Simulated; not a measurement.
# NiBaTb2O5, PBE: a self-consistent calculation at fixed positions

Program: an electronic-structure code (development build), plane waves with its own PAW datasets. The cell is strained, with displaced atoms. It was generated, and needn't be a real material.

## Input

Lengths are in Å, energies in eV and positions fractional. Keys for the starting density, mixing and convergence are left out.

```yaml
crystal:
  lattice:
    - [-0.030607, 5.640627, 0.012586]
    - [3.689815, -0.019963, 0.000834]
    - [1.828347, 2.797955, -5.587044]
  atoms:
    - { symbol: Ni, position: [0.506529, 0.507846, 0.992274] }
    - { symbol: Ba, position: [0.007116, 0.997148, 0.995107] }
    - { symbol: Tb, position: [0.701431, 0.202791, 0.590635] }
    - { symbol: Tb, position: [0.302477, 0.805575, 0.405499] }
    - { symbol: O, position: [0.086957, 0.324683, 0.352316] }
    - { symbol: O, position: [0.559242, 0.34039, 0.350248] }
    - { symbol: O, position: [0.905695, 0.688361, 0.649946] }
    - { symbol: O, position: [0.434547, 0.678026, 0.648189] }
    - { symbol: O, position: [0.497957, 0.987295, 0.006081] }
kpoints:
  mp_grid: { grid: [4, 5, 3], shift: [0.5, 0.0, 0.0] }
magnetization:
  spin_polarized: false
scf:
  occupations: { method: fermi_dirac }
  lower_state_search: "off"
hamiltonian:
  pseudopotentials: { kind: paw }
  xc: pbe
basis:
  ecutwfc: 420
```

## Result

- Free energy: -34511.1251 eV per cell, -3834.5695 eV per atom (its zero depends on the PAW datasets)
- Energy extrapolated to zero smearing: -34510.4725 eV per cell
- Valence electrons: 96
- k-points at the start of the run: 30
- Spin: not polarised

Electrons near each atom are the smooth valence density's integral over a sphere (radii in Å: Ni 1.38, Ba 1.40, Tb 1.40, O 0.95). The spheres may overlap, only waves up to 11 Å⁻¹ are summed, and the values aren't ionic charges.

| Atom | Electrons |
|---|---|
| Ni 1 | 18.11 |
| Ba 2 | 7.36 |
| Tb 3 | 17.52 |
| Tb 4 | 17.53 |
| O 5 | 5.71 |
| O 6 | 5.74 |
| O 7 | 5.70 |
| O 8 | 5.74 |
| O 9 | 5.80 |

Long-wave Fourier components of the smooth valence density, as its integral over the cell times exp(-iG·r), in electrons:

| h k l | d, Å | Re | Im |
|---|---|---|---|
| 0 0 1 | 5.594 | -11.2 | 0.48 |
| 1 0 0 | 5.045 | -25.7 | 0.43 |
| 1 0 1 | 5.027 | -24.1 | -0.01 |
| 0 1 0 | 3.505 | -5.89 | 1.41 |
| 0 1 1 | 3.503 | -7.45 | 0.79 |
| 1 0 -1 | 3.117 | 5.70 | 0.28 |
| 1 0 2 | 3.104 | 4.82 | -0.21 |
| 1 -1 0 | 3.103 | -8.77 | 0.01 |
| 1 1 1 | 3.072 | -10.2 | -0.20 |
| 2 0 1 | 2.820 | 25.4 | -1.65 |
| 0 0 2 | 2.797 | 23.9 | 1.35 |
| 1 -1 -1 | 2.716 | 28.3 | -0.70 |
| 1 -1 1 | 2.711 | 28.1 | 1.30 |
| 1 1 0 | 2.696 | 28.1 | -2.41 |

This state isn't known to be the ground state.
